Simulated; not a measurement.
# Lu2Ru4, PBE: a self-consistent calculation at fixed positions

Program: an electronic-structure code (development build), plane waves with its own PAW datasets. The cell is a known structure type with other elements put in, at an estimated volume. It was generated, and needn't be a real material.

## Input

Lengths are in Å, energies in eV and positions fractional. Keys for the starting density, mixing and convergence are left out.

```yaml
crystal:
  lattice:
    - [0.0, 3.752797, 3.752797]
    - [3.752797, 0.0, 3.752797]
    - [3.752797, 3.752797, 0.0]
  atoms:
    - { symbol: Lu, position: [0.0, 0.0, 0.0] }
    - { symbol: Lu, position: [0.25, 0.25, 0.25] }
    - { symbol: Ru, position: [0.625, 0.625, 0.625] }
    - { symbol: Ru, position: [0.125, 0.625, 0.625] }
    - { symbol: Ru, position: [0.625, 0.625, 0.125] }
    - { symbol: Ru, position: [0.625, 0.125, 0.625] }
kpoints:
  mp_grid: { grid: [4, 4, 4], shift: [0.0, 0.0, 0.0] }
magnetization:
  spin_polarized: false
scf:
  occupations: { method: fermi_dirac, width: 0.0611 }
  lower_state_search: "off"
hamiltonian:
  pseudopotentials: { kind: paw }
  xc: pbe
basis:
  ecutwfc: 420
```

## Result

- Free energy: -52981.4173 eV per cell, -8830.2362 eV per atom (its zero depends on the PAW datasets)
- Energy extrapolated to zero smearing: -52981.3627 eV per cell
- Valence electrons: 114
- k-points at the start of the run: 8
- Spin: not polarised

Electrons near each atom are the smooth valence density's integral over a sphere (radii in Å: Lu 1.40, Ru 1.40). The spheres may overlap, only waves up to 11 Å⁻¹ are summed, and the values aren't ionic charges.

| Atom | Electrons |
|---|---|
| Lu 1 | 22.97 |
| Lu 2 | 22.97 |
| Ru 3 | 15.28 |
| Ru 4 | 15.28 |
| Ru 5 | 15.28 |
| Ru 6 | 15.28 |

Long-wave Fourier components of the smooth valence density, as the integral over the cell of the density times exp(-iG·r), in electrons:

| h k l | d, Å | Re | Im |
|---|---|---|---|
| 0 1 0 | 4.333 | 2.86 | -2.86 |
| 1 0 0 | 4.333 | 2.86 | -2.86 |
| 1 1 1 | 4.333 | 2.86 | 2.86 |
| 0 0 1 | 4.333 | 2.86 | -2.86 |
| 1 2 1 | 2.654 | 31.6 | 0.00 |
| 2 1 1 | 2.654 | 31.6 | 0.00 |
| 0 1 -1 | 2.654 | 31.6 | 0.00 |
| 1 0 -1 | 2.654 | 31.6 | 0.00 |
| 1 1 2 | 2.654 | 31.6 | 0.00 |
| 1 -1 0 | 2.654 | 31.6 | 0.00 |
| 1 2 0 | 2.263 | 23.9 | 23.9 |
| 1 2 2 | 2.263 | 23.9 | -23.9 |
| 2 1 0 | 2.263 | 23.9 | 23.9 |
| 2 1 2 | 2.263 | 23.9 | -23.9 |

This state isn't known to be the ground state.
